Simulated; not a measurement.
# SrSb2Cu2, a composed functional: a self-consistent calculation at fixed positions

Program: an electronic-structure code (development build), plane waves with its own PAW datasets. The cell is a known structure type with other elements put in, then strained and with its atoms displaced. It was generated, and needn't be a real material.

## Input

Lengths are in Å, energies in eV and positions fractional. Keys for the starting density, mixing and convergence are left out.

```yaml
crystal:
  lattice:
    - [-0.032796, 4.439088, 0.032102]
    - [4.560053, -0.032796, -0.019061]
    - [2.287567, 2.162829, -5.683547]
  atoms:
    - { symbol: Sr, position: [0.071186, 0.001248, 0.960277] }
    - { symbol: Sb, position: [0.353238, 0.349895, 0.233584] }
    - { symbol: Sb, position: [0.606915, 0.578685, 0.796263] }
    - { symbol: Cu, position: [0.719818, 0.252748, 0.527339] }
    - { symbol: Cu, position: [0.235935, 0.739127, 0.50748] }
kpoints:
  mp_grid: { grid: [3, 3, 2], shift: [0, 0, 0] }
magnetization:
  spin_polarized: false
scf:
  occupations: { method: fermi_dirac, width: 0.0138 }
hamiltonian:
  pseudopotentials: { kind: paw }
  xc: { exchange: pbe, correlation: pbe, exx: { coeff: 0.098 } }
basis:
  ecutwfc: 420
```

## Result

The hybrid ran on the mesh above. Its free energy and density were then corrected to a 4×4×3 mesh, by adding the change that a PBE run showed between the two meshes.

- Free energy: -29767.2040 eV per cell, -5953.4408 eV per atom (its zero depends on the PAW datasets)
- Valence electrons: 78
- k-points at the start of the run: 10
- Spin: not polarised

Electrons near each atom are the smooth valence density's integral over a sphere (radii in Å: Sr 1.40, Sb 1.40, Cu 1.40). The spheres may overlap, only waves up to 11 Å⁻¹ are summed, and the values aren't ionic charges.

| Atom | Electrons |
|---|---|
| Sr 1 | 8.06 |
| Sb 2 | 13.33 |
| Sb 3 | 13.39 |
| Cu 4 | 18.39 |
| Cu 5 | 18.37 |

Long-wave Fourier components of the smooth valence density, as its integral over the cell times exp(-iG·r), in electrons:

| h k l | d, Å | Re | Im |
|---|---|---|---|
| 0 0 1 | 5.689 | -22.4 | 5.24 |
| 0 1 1 | 4.245 | -8.02 | -1.07 |
| 0 1 0 | 4.221 | -11.5 | -3.84 |
| 1 0 0 | 4.155 | -11.3 | -4.95 |
| 1 0 1 | 4.115 | -12.8 | -1.86 |
| 1 -1 0 | 3.204 | -6.70 | -7.37 |
| 1 1 1 | 3.158 | -7.34 | 1.99 |
| 0 1 2 | 2.928 | 6.91 | 3.33 |
| 0 1 -1 | 2.904 | 11.9 | 1.48 |
| 1 0 -1 | 2.904 | 16.1 | 0.07 |
| 1 0 2 | 2.863 | 12.7 | -0.36 |
| 0 0 2 | 2.845 | 15.7 | -1.10 |
| 1 -1 -1 | 2.811 | 32.6 | 3.51 |
| 1 -1 1 | 2.773 | 36.6 | -1.50 |

This state isn't known to be the ground state.
